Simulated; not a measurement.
# CuO2Ca2Cl2, r2SCAN: a self-consistent calculation at fixed positions

Program: an electronic-structure code (development build), plane waves with its own PAW datasets. The cell is disordered. It was generated, and needn't be a real material. It carries a charge of -1 e.

## Input

Lengths are in Å, energies in eV and positions fractional. Keys for the starting density, mixing and convergence are left out.

```yaml
crystal:
  lattice:
    - [3.891527, 0.766202, -1.269397]
    - [-0.199223, 5.649587, -0.378617]
    - [0.391693, -0.409124, 5.312013]
  atoms:
    - { symbol: Cu, position: [0.238546, 0.082742, 0.917609] }
    - { symbol: O, position: [0.182194, 0.739092, 0.646205] }
    - { symbol: O, position: [0.41366, 0.778594, 0.406604] }
    - { symbol: Ca, position: [0.861383, 0.068198, 0.308626] }
    - { symbol: Ca, position: [0.793679, 0.535355, 0.989186] }
    - { symbol: Cl, position: [0.393442, 0.282844, 0.590364] }
    - { symbol: Cl, position: [0.714744, 0.930377, 0.729487] }
kpoints:
  mp_grid: { grid: [5, 3, 4], shift: [0.0, 0.5, 0.0] }
magnetization:
  spin_polarized: false
scf:
  occupations: { method: fermi_dirac }
  lower_state_search: "off"
hamiltonian:
  pseudopotentials: { kind: paw }
  xc: r2scan
total_charge: -1
basis:
  ecutwfc: 500
```

## Result

- Free energy: -13566.5451 eV per cell, -1938.0779 eV per atom (its zero depends on the PAW datasets)
- Energy extrapolated to zero smearing: -13566.5119 eV per cell
- Valence electrons: 66
- k-points at the start of the run: 31
- Spin: not polarised

Electrons near each atom are the smooth valence density's integral over a sphere (radii in Å: Cu 1.40, O 0.95, Ca 1.40, Cl 1.28). The spheres may overlap, only waves up to 11 Å⁻¹ are summed, and the values aren't ionic charges.

| Atom | Electrons |
|---|---|
| Cu 1 | 18.68 |
| O 2 | 5.49 |
| O 3 | 5.52 |
| Ca 4 | 8.56 |
| Ca 5 | 8.43 |
| Cl 6 | 6.47 |
| Cl 7 | 6.58 |

Long-wave Fourier components of the smooth valence density, as the integral over the cell of the density times exp(-iG·r), in electrons:

| h k l | d, Å | Re | Im |
|---|---|---|---|
| 0 1 0 | 5.550 | 19.3 | -2.45 |
| 0 0 1 | 5.144 | 6.68 | 11.5 |
| 1 0 0 | 3.994 | 0.30 | -10.3 |
| 0 1 -1 | 3.994 | 2.76 | -11.8 |
| 0 1 1 | 3.585 | 3.85 | -4.84 |
| 1 0 -1 | 3.577 | -4.59 | -0.83 |
| 1 1 0 | 3.482 | -2.51 | -11.8 |
| 1 1 -1 | 3.327 | -12.9 | -9.80 |
| 1 -1 0 | 3.045 | 6.01 | -9.30 |
| 1 0 1 | 2.853 | 15.4 | -4.36 |
| 0 2 0 | 2.775 | 6.22 | -14.0 |
| 1 -1 -1 | 2.764 | -3.16 | -20.3 |
| 1 1 1 | 2.580 | -9.90 | -23.7 |
| 0 0 2 | 2.572 | 7.30 | 12.3 |

This state isn't known to be the ground state.
